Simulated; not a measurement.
# O6Co4Zn4, PBE +U: a self-consistent calculation at fixed positions

Program: an electronic-structure code (development build), plane waves with its own PAW datasets. The cell is a known structure type with other elements put in, at an estimated volume. It was generated, and needn't be a real material.

## Input

Lengths are in Å, energies in eV and positions fractional. Keys for the starting density, mixing and convergence are left out.

```yaml
crystal:
  lattice:
    - [0.0, 5.49483624, 0.0]
    - [5.49483624, 0.0, 0.0]
    - [2.74741862, 2.74741862, -4.99098625]
  atoms:
    - { symbol: O, position: [0.3869, 0.1369, 0.7262] }
    - { symbol: O, position: [0.1369, 0.3869, 0.2262] }
    - { symbol: O, position: [0.6131, 0.8631, 0.2738] }
    - { symbol: O, position: [0.8631, 0.6131, 0.7738] }
    - { symbol: O, position: [0.625, 0.375, 0.25] }
    - { symbol: O, position: [0.375, 0.625, 0.75] }
    - { symbol: Co, position: [0.5, 0.5, 0.0] }
    - { symbol: Co, position: [0.5, 0.0, 0.5] }
    - { symbol: Co, position: [0.0, 0.5, 0.0] }
    - { symbol: Co, position: [0.5, 0.5, 0.5] }
    - { symbol: Zn, position: [0.0, 0.0, 0.0] }
    - { symbol: Zn, position: [0.0, 0.5, 0.5] }
    - { symbol: Zn, position: [0.5, 0.0, 0.0] }
    - { symbol: Zn, position: [0.0, 0.0, 0.5] }
kpoints:
  mp_grid: { grid: [4, 4, 4], shift: [0.0, 0.0, 0.5] }
magnetization:
  spin_polarized: true
scf:
  occupations: { method: fermi_dirac }
hamiltonian:
  pseudopotentials: { kind: paw }
  xc: pbe
  hubbard:
    projectors: all-electron-ortho-atomic
    sites:
      - { species: Co, l: d, u_eff: 1.04 }
      - { species: O, l: p, u_eff: 2.56 }
basis:
  ecutwfc: 420
```

## Result

- Free energy: -37169.5661 eV per cell, -2654.9690 eV per atom (its zero depends on the PAW datasets)
- Energy extrapolated to zero smearing: -37169.4274 eV per cell
- Valence electrons: 152
- k-points at the start of the run: 11
- Spin: collinear
- Total spin moment of the cell: about 1.2 μB

Electrons near each atom are the smooth valence density's integral over a sphere (radii in Å: O 0.95, Co 1.39, Zn 1.40). The spheres may overlap, only waves up to 11 Å⁻¹ are summed, and the values aren't ionic charges. The spin moments are the program's own, from other spheres that don't overlap.

| Atom | Electrons | Spin moment, μB |
|---|---|---|
| O 1 | 5.86 | 0.03 |
| O 2 | 5.86 | 0.03 |
| O 3 | 5.86 | 0.03 |
| O 4 | 5.86 | 0.03 |
| O 5 | 5.85 | -0.01 |
| O 6 | 5.85 | -0.01 |
| Co 7 | 18.19 | 0.26 |
| Co 8 | 18.19 | 0.26 |
| Co 9 | 18.19 | 0.26 |
| Co 10 | 18.19 | 0.26 |
| Zn 11 | 11.55 | 0.00 |
| Zn 12 | 11.55 | 0.00 |
| Zn 13 | 11.55 | 0.00 |
| Zn 14 | 11.55 | 0.00 |

Long-wave Fourier components of the smooth valence density, as its integral over the cell times exp(-iG·r), in electrons:

| h k l | d, Å | Re | Im |
|---|---|---|---|
| 0 1 0 | 4.814 | -18.2 | 0.00 |
| 0 1 1 | 4.814 | -18.2 | 0.00 |
| 1 0 0 | 4.814 | -18.2 | 0.00 |
| 1 0 1 | 4.814 | 18.2 | 0.00 |
| 1 1 2 | 3.066 | 8.79 | 0.00 |
| 1 1 0 | 3.066 | -8.79 | 0.00 |
| 1 -1 1 | 3.066 | 8.79 | 0.00 |
| 1 -1 -1 | 3.066 | -8.79 | 0.00 |
| 0 1 2 | 2.846 | -4.76 | 0.00 |
| 1 0 2 | 2.846 | -4.76 | 0.00 |
| 0 1 -1 | 2.846 | -4.76 | 0.00 |
| 1 0 -1 | 2.846 | 4.76 | 0.00 |
| 0 2 1 | 2.747 | 24.9 | 0.00 |
| 2 0 1 | 2.747 | -24.9 | 0.00 |

This state isn't known to be the ground state.
